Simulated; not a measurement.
# Ba2Mn2O2F2, r2SCAN with spin-orbit coupling: a self-consistent calculation at fixed positions

Program: an electronic-structure code (development build), plane waves with its own PAW datasets. The cell is a known structure type with other elements put in, at an estimated volume. It was generated, and needn't be a real material.

## Input

Lengths are in Å, energies in eV and positions fractional. Keys for the starting density, mixing and convergence are left out.

```yaml
crystal:
  lattice:
    - [4.009618, 0.0, 0.0]
    - [0.0, 4.009618, 0.0]
    - [0.0, 0.0, 9.123575]
  atoms:
    - { symbol: Ba, position: [0.25, 0.25, 0.33177] }
    - { symbol: Ba, position: [0.75, 0.75, 0.66823] }
    - { symbol: Mn, position: [0.25, 0.75, 0.0], spin: 4.5, spin_axis: [0.0, 0.0, 1.0] }
    - { symbol: Mn, position: [0.75, 0.25, 0.0], spin: 4.5, spin_axis: [0.0, 0.0, 1.0] }
    - { symbol: O, position: [0.75, 0.75, 0.1491] }
    - { symbol: O, position: [0.25, 0.25, 0.8509] }
    - { symbol: F, position: [0.25, 0.75, 0.5] }
    - { symbol: F, position: [0.75, 0.25, 0.5] }
kpoints:
  mp_grid: { grid: [5, 5, 2], shift: [0.0, 0.0, 0.5] }
magnetization:
  noncollinear: true
  spin_orbit: true
scf:
  occupations: { method: fermi_dirac }
hamiltonian:
  pseudopotentials: { kind: paw_fr }
  xc: r2scan
basis:
  ecutwfc: 500
```

## Result

- Free energy: -22470.8393 eV per cell, -2808.8549 eV per atom (its zero depends on the PAW datasets)
- Energy extrapolated to zero smearing: -22470.7996 eV per cell
- Valence electrons: 76
- k-points at the start of the run: 6
- Spin: spinor wavefunctions
- Total spin moment of the cell: about (0.0, 0.0, 8.8) μB

Electrons near each atom are the smooth valence density's integral over a sphere (radii in Å: Ba 1.40, Mn 1.40, O 0.95, F 0.96). The spheres may overlap, only waves up to 11 Å⁻¹ are summed, and the values aren't ionic charges. The spin moments are the program's own, under a smooth weight round each atom that overlaps its neighbours', so an atom can show some of a neighbour's spin and they needn't add up to the total.

| Atom | Electrons | Spin moment (x, y, z), μB |
|---|---|---|
| Ba 1 | 7.40 | 0.00, 0.00, -0.02 |
| Ba 2 | 7.40 | 0.00, 0.00, -0.02 |
| Mn 3 | 13.87 | 0.00, 0.00, 4.01 |
| Mn 4 | 13.87 | 0.00, 0.00, 4.01 |
| O 5 | 5.50 | 0.00, 0.00, 0.21 |
| O 6 | 5.50 | 0.00, 0.00, 0.21 |
| F 7 | 6.78 | 0.00, 0.00, -0.01 |
| F 8 | 6.78 | 0.00, 0.00, -0.01 |

Long-wave Fourier components of the smooth valence density, as its integral over the cell times exp(-iG·r), in electrons:

| h k l | d, Å | Re | Im |
|---|---|---|---|
| 0 0 1 | 9.124 | 13.4 | 0.00 |
| 0 0 2 | 4.562 | 28.4 | 0.00 |
| 0 1 1 | 3.671 | -0.09 | 0.00 |
| 0 1 -1 | 3.671 | 0.09 | 0.00 |
| 1 0 1 | 3.671 | -0.09 | 0.00 |
| 1 0 -1 | 3.671 | 0.09 | 0.00 |
| 0 0 3 | 3.041 | 7.96 | 0.00 |
| 0 1 2 | 3.012 | 14.5 | 0.00 |
| 0 1 -2 | 3.012 | -14.5 | 0.00 |
| 1 0 2 | 3.012 | 14.5 | 0.00 |
| 1 0 -2 | 3.012 | -14.5 | 0.00 |
| 1 1 0 | 2.835 | 15.6 | 0.00 |
| 1 -1 0 | 2.835 | -15.6 | 0.00 |
| 1 1 1 | 2.708 | 6.66 | 0.00 |

This state isn't known to be the ground state.
